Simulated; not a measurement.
# Ni2La3N3B2, PBE: a self-consistent calculation at fixed positions

Program: an electronic-structure code (development build), plane waves with its own PAW datasets. The cell is a slab in vacuum. It was generated, and needn't be a real material.

## Input

Lengths are in Å, energies in eV and positions fractional. Keys for the starting density, mixing and convergence are left out.

```yaml
crystal:
  lattice:
    - [10.234334, 0.0, 0.0]
    - [-0.783583, 3.763399, 0.0]
    - [0.0, 0.0, 20.15233741]
  atoms:
    - { symbol: Ni, position: [0.523623, 0.739712, 0.46089558] }
    - { symbol: Ni, position: [0.557799, 0.216595, 0.55255179] }
    - { symbol: La, position: [0.316188, 0.596544, 0.5782127] }
    - { symbol: La, position: [0.751336, 0.366505, 0.44285587] }
    - { symbol: "N", position: [0.293085, 0.123777, 0.48472231] }
    - { symbol: "N", position: [0.778413, 0.844467, 0.53286588] }
    - { symbol: "N", position: [0.001076, 0.489956, 0.4217873] }
    - { symbol: La, position: [0.034151, 0.994163, 0.50828497] }
    - { symbol: B, position: [0.462827, 0.207151, 0.47083501] }
    - { symbol: B, position: [0.602359, 0.762763, 0.54951521] }
kpoints:
  mp_grid: { grid: [2, 5, 1], shift: [0.0, 0.0, 0.0] }
magnetization:
  spin_polarized: false
scf:
  occupations: { method: fermi_dirac }
  lower_state_search: "off"
hamiltonian:
  pseudopotentials: { kind: paw }
  xc: pbe
efield:
  axis: 3
  dipole_correction: true
basis:
  ecutwfc: 420
```

## Result

- Free energy: -31891.5045 eV per cell, -3189.1504 eV per atom (its zero depends on the PAW datasets)
- Energy extrapolated to zero smearing: -31891.4147 eV per cell
- Valence electrons: 90
- k-points at the start of the run: 6
- Spin: not polarised

Electrons near each atom are the smooth valence density's integral over a sphere (radii in Å: Ni 1.38, La 1.40, N 1.02, B 1.15). The spheres may overlap, only waves up to 11 Å⁻¹ are summed, and the values aren't ionic charges.

| Atom | Electrons |
|---|---|
| Ni 1 | 17.96 |
| Ni 2 | 18.09 |
| La 3 | 8.21 |
| La 4 | 8.25 |
| N 5 | 4.61 |
| N 6 | 4.62 |
| N 7 | 4.47 |
| La 8 | 8.21 |
| B 9 | 2.99 |
| B 10 | 2.97 |

Long-wave Fourier components of the smooth valence density, as its integral over the cell times exp(-iG·r), in electrons:

| h k l | d, Å | Re | Im |
|---|---|---|---|
| 0 0 1 | 20.152 | -84.3 | 1.77 |
| 0 0 2 | 10.076 | 68.9 | -2.71 |
| 1 0 0 | 10.020 | -28.4 | 8.64 |
| 1 0 1 | 8.972 | 30.6 | -13.2 |
| 1 0 -1 | 8.972 | 23.1 | -3.71 |
| 1 0 2 | 7.105 | -28.5 | 15.6 |
| 1 0 -2 | 7.105 | -16.8 | -0.05 |
| 0 0 3 | 6.717 | -48.0 | 2.48 |
| 1 0 3 | 5.580 | 22.0 | -14.5 |
| 1 0 -3 | 5.580 | 10.9 | 1.95 |
| 0 0 4 | 5.038 | 26.2 | -1.31 |
| 2 0 0 | 5.010 | 21.2 | -10.3 |
| 2 0 1 | 4.862 | -19.8 | 7.99 |
| 2 0 -1 | 4.862 | -21.2 | 12.2 |

This state isn't known to be the ground state.
